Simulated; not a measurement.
# Cl6Ru2, PBE: a self-consistent calculation at fixed positions

Program: an electronic-structure code (development build), plane waves with its own PAW datasets. The cell is a known structure type with other elements put in, then strained and with its atoms displaced. It was generated, and needn't be a real material.

## Input

Lengths are in Å, energies in eV and positions fractional. Keys for the starting density, mixing and convergence are left out.

```yaml
crystal:
  lattice:
    - [2.902585, 5.148865, 0.046821]
    - [-3.298954, 5.377709, 0.131656]
    - [-0.076557, 0.092988, 5.571849]
  atoms:
    - { symbol: Cl, position: [0.343205, 0.668065, 0.301007] }
    - { symbol: Cl, position: [0.324086, 0.948702, 0.704864] }
    - { symbol: Cl, position: [0.021833, 0.309716, 0.236649] }
    - { symbol: Cl, position: [0.732036, 0.310232, 0.787237] }
    - { symbol: Cl, position: [0.695211, 0.006711, 0.188073] }
    - { symbol: Cl, position: [0.002347, 0.666776, 0.74359] }
    - { symbol: Ru, position: [0.060156, 0.969067, 0.965421] }
    - { symbol: Ru, position: [0.003163, 0.008896, 0.490084] }
kpoints:
  mp_grid: { grid: [4, 3, 3], shift: [0.5, 0.0, 0.0] }
magnetization:
  spin_polarized: false
scf:
  occupations: { method: fermi_dirac, width: 0.0231 }
  lower_state_search: "off"
hamiltonian:
  pseudopotentials: { kind: paw }
  xc: pbe
basis:
  ecutwfc: 420
```

## Result

- Free energy: -18236.5722 eV per cell, -2279.5715 eV per atom (its zero depends on the PAW datasets)
- Energy extrapolated to zero smearing: -18236.5639 eV per cell
- Valence electrons: 74
- k-points at the start of the run: 18
- Spin: not polarised

Electrons near each atom are the smooth valence density's integral over a sphere (radii in Å: Cl 1.28, Ru 1.40). The spheres may overlap, only waves up to 11 Å⁻¹ are summed, and the values aren't ionic charges.

| Atom | Electrons |
|---|---|
| Cl 1 | 6.18 |
| Cl 2 | 6.65 |
| Cl 3 | 6.17 |
| Cl 4 | 6.24 |
| Cl 5 | 6.23 |
| Cl 6 | 6.15 |
| Ru 7 | 15.39 |
| Ru 8 | 15.31 |

Long-wave Fourier components of the smooth valence density, as the integral over the cell of the density times exp(-iG·r), in electrons:

| h k l | d, Å | Re | Im |
|---|---|---|---|
| 0 0 1 | 5.568 | 0.05 | 2.34 |
| 0 1 0 | 5.511 | 27.8 | 2.69 |
| 1 1 0 | 5.250 | 29.2 | -5.34 |
| 1 0 0 | 5.166 | 28.3 | -4.77 |
| 0 1 1 | 3.997 | -2.02 | 1.11 |
| 1 1 1 | 3.883 | 0.39 | 3.49 |
| 0 1 -1 | 3.842 | 2.68 | -1.97 |
| 1 0 -1 | 3.798 | -0.45 | -1.97 |
| 1 0 1 | 3.777 | 0.03 | 4.10 |
| 1 1 -1 | 3.760 | -2.86 | -1.28 |
| 1 2 0 | 3.148 | 11.6 | -1.23 |
| 1 -1 0 | 3.094 | 6.78 | -2.26 |
| 2 1 0 | 2.954 | 6.76 | -5.20 |
| 1 2 1 | 2.791 | 15.0 | 4.61 |

This state isn't known to be the ground state.
